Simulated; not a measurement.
# O4IZrBi2, PBE: a self-consistent calculation at fixed positions

Program: an electronic-structure code (development build), plane waves with its own PAW datasets. The cell is a known structure type with other elements put in, then strained and with its atoms displaced. It was generated, and needn't be a real material.

## Input

Lengths are in Å, energies in eV and positions fractional. Keys for the starting density, mixing and convergence are left out.

```yaml
crystal:
  lattice:
    - [3.917203, -0.003398, -0.117251]
    - [-0.003398, 3.85367, -0.007]
    - [-0.284162, -0.016964, 9.700955]
  atoms:
    - { symbol: O, position: [0.483928, 0.980676, 0.831923] }
    - { symbol: O, position: [0.953554, 0.501149, 0.854733] }
    - { symbol: O, position: [0.495114, 0.987254, 0.150282] }
    - { symbol: O, position: [0.921305, 0.446161, 0.160455] }
    - { symbol: I, position: [0.044295, 0.053982, 0.518284] }
    - { symbol: Zr, position: [0.053962, 0.974497, 0.003388] }
    - { symbol: Bi, position: [0.468375, 0.524364, 0.751566] }
    - { symbol: Bi, position: [0.490252, 0.451272, 0.236586] }
kpoints:
  mp_grid: { grid: [5, 5, 2], shift: [0.0, 0.0, 0.5] }
magnetization:
  spin_polarized: false
scf:
  occupations: { method: fermi_dirac }
  lower_state_search: "off"
hamiltonian:
  pseudopotentials: { kind: paw }
  xc: pbe
basis:
  ecutwfc: 420
```

## Result

- Free energy: -38758.8982 eV per cell, -4844.8623 eV per atom (its zero depends on the PAW datasets)
- Energy extrapolated to zero smearing: -38758.8394 eV per cell
- Valence electrons: 83
- k-points at the start of the run: 25
- Spin: not polarised

Electrons near each atom are the smooth valence density's integral over a sphere (radii in Å: O 0.95, I 1.40, Zr 1.40, Bi 1.40). The spheres may overlap, only waves up to 11 Å⁻¹ are summed, and the values aren't ionic charges.

| Atom | Electrons |
|---|---|
| O 1 | 5.78 |
| O 2 | 5.69 |
| O 3 | 5.80 |
| O 4 | 5.80 |
| I 5 | 15.13 |
| Zr 6 | 9.76 |
| Bi 7 | 13.09 |
| Bi 8 | 13.29 |

Long-wave Fourier components of the smooth valence density, as its integral over the cell times exp(-iG·r), in electrons:

| h k l | d, Å | Re | Im |
|---|---|---|---|
| 0 0 1 | 9.688 | 9.23 | 1.71 |
| 0 0 2 | 4.844 | -8.42 | -5.27 |
| 1 0 0 | 3.912 | -1.42 | -5.31 |
| 0 1 0 | 3.854 | 0.01 | -4.99 |
| 1 0 -1 | 3.704 | -8.30 | 1.52 |
| 0 1 -1 | 3.585 | 0.23 | 3.28 |
| 0 1 1 | 3.576 | -10.3 | 5.54 |
| 1 0 1 | 3.555 | -2.74 | 3.62 |
| 0 0 3 | 3.229 | -24.2 | 2.72 |
| 1 0 -2 | 3.135 | 32.5 | -3.39 |
| 0 1 -2 | 3.021 | 32.4 | 1.31 |
| 0 1 2 | 3.010 | 26.9 | -3.21 |
| 1 0 2 | 2.959 | 31.0 | -3.76 |
| 1 -1 0 | 2.748 | 10.8 | -2.79 |

This state isn't known to be the ground state.
